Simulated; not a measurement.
# B4Si2W, PBE: a self-consistent calculation at fixed positions

Program: an electronic-structure code (development build), plane waves with its own PAW datasets. The cell is a stack of two films. It was generated, and needn't be a real material.

## Input

Lengths are in Å, energies in eV and positions fractional. Keys for the starting density, mixing and convergence are left out.

```yaml
crystal:
  lattice:
    - [2.761837, -0.003171, 0.020892]
    - [0.837918, -3.767059, -0.00986]
    - [0.055184, 0.029753, 7.090988]
  atoms:
    - { symbol: B, position: [0.336405, 0.929162, 0.058135] }
    - { symbol: B, position: [0.797205, 0.940593, 0.247796] }
    - { symbol: B, position: [0.810725, 0.449054, 0.112663] }
    - { symbol: B, position: [0.317068, 0.452704, 0.308629] }
    - { symbol: Si, position: [0.474237, 0.225857, 0.711139] }
    - { symbol: Si, position: [0.7074, 0.672465, 0.887913] }
    - { symbol: W, position: [0.158095, 0.791822, 0.502147] }
kpoints:
  mp_grid: { grid: [7, 5, 3], shift: [0.0, 0.5, 0.0] }
magnetization:
  spin_polarized: false
scf:
  occupations: { method: fermi_dirac }
  lower_state_search: "off"
hamiltonian:
  pseudopotentials: { kind: paw }
  xc: pbe
basis:
  ecutwfc: 420
```

## Result

- Free energy: -12270.8288 eV per cell, -1752.9755 eV per atom (its zero depends on the PAW datasets)
- Energy extrapolated to zero smearing: -12270.7805 eV per cell
- Valence electrons: 34
- k-points at the start of the run: 53
- Spin: not polarised

Electrons near each atom are the smooth valence density's integral over a sphere (radii in Å: B 1.15, Si 1.40, W 1.40). The spheres may overlap, only waves up to 11 Å⁻¹ are summed, and the values aren't ionic charges.

| Atom | Electrons |
|---|---|
| B 1 | 3.09 |
| B 2 | 3.00 |
| B 3 | 3.02 |
| B 4 | 3.16 |
| Si 5 | 3.70 |
| Si 6 | 4.43 |
| W 7 | 13.02 |

Long-wave Fourier components of the smooth valence density, as its integral over the cell times exp(-iG·r), in electrons:

| h k l | d, Å | Re | Im |
|---|---|---|---|
| 0 0 1 | 7.090 | -7.17 | -2.32 |
| 0 1 0 | 3.766 | 1.61 | 9.07 |
| 0 0 2 | 3.545 | 6.27 | -1.00 |
| 0 1 -1 | 3.338 | -2.49 | -6.48 |
| 0 1 1 | 3.314 | -1.32 | -5.93 |
| 1 0 0 | 2.695 | 2.19 | -4.63 |
| 0 1 -2 | 2.592 | 2.28 | 7.53 |
| 0 1 2 | 2.570 | 1.12 | 5.84 |
| 1 0 1 | 2.533 | -3.16 | 5.08 |
| 1 0 -1 | 2.505 | -3.46 | 6.19 |
| 1 1 0 | 2.461 | 4.83 | 1.82 |
| 0 0 3 | 2.363 | -4.32 | -0.04 |
| 1 1 1 | 2.332 | -4.69 | -3.94 |
| 1 1 -1 | 2.317 | -5.93 | -3.50 |

This state isn't known to be the ground state.
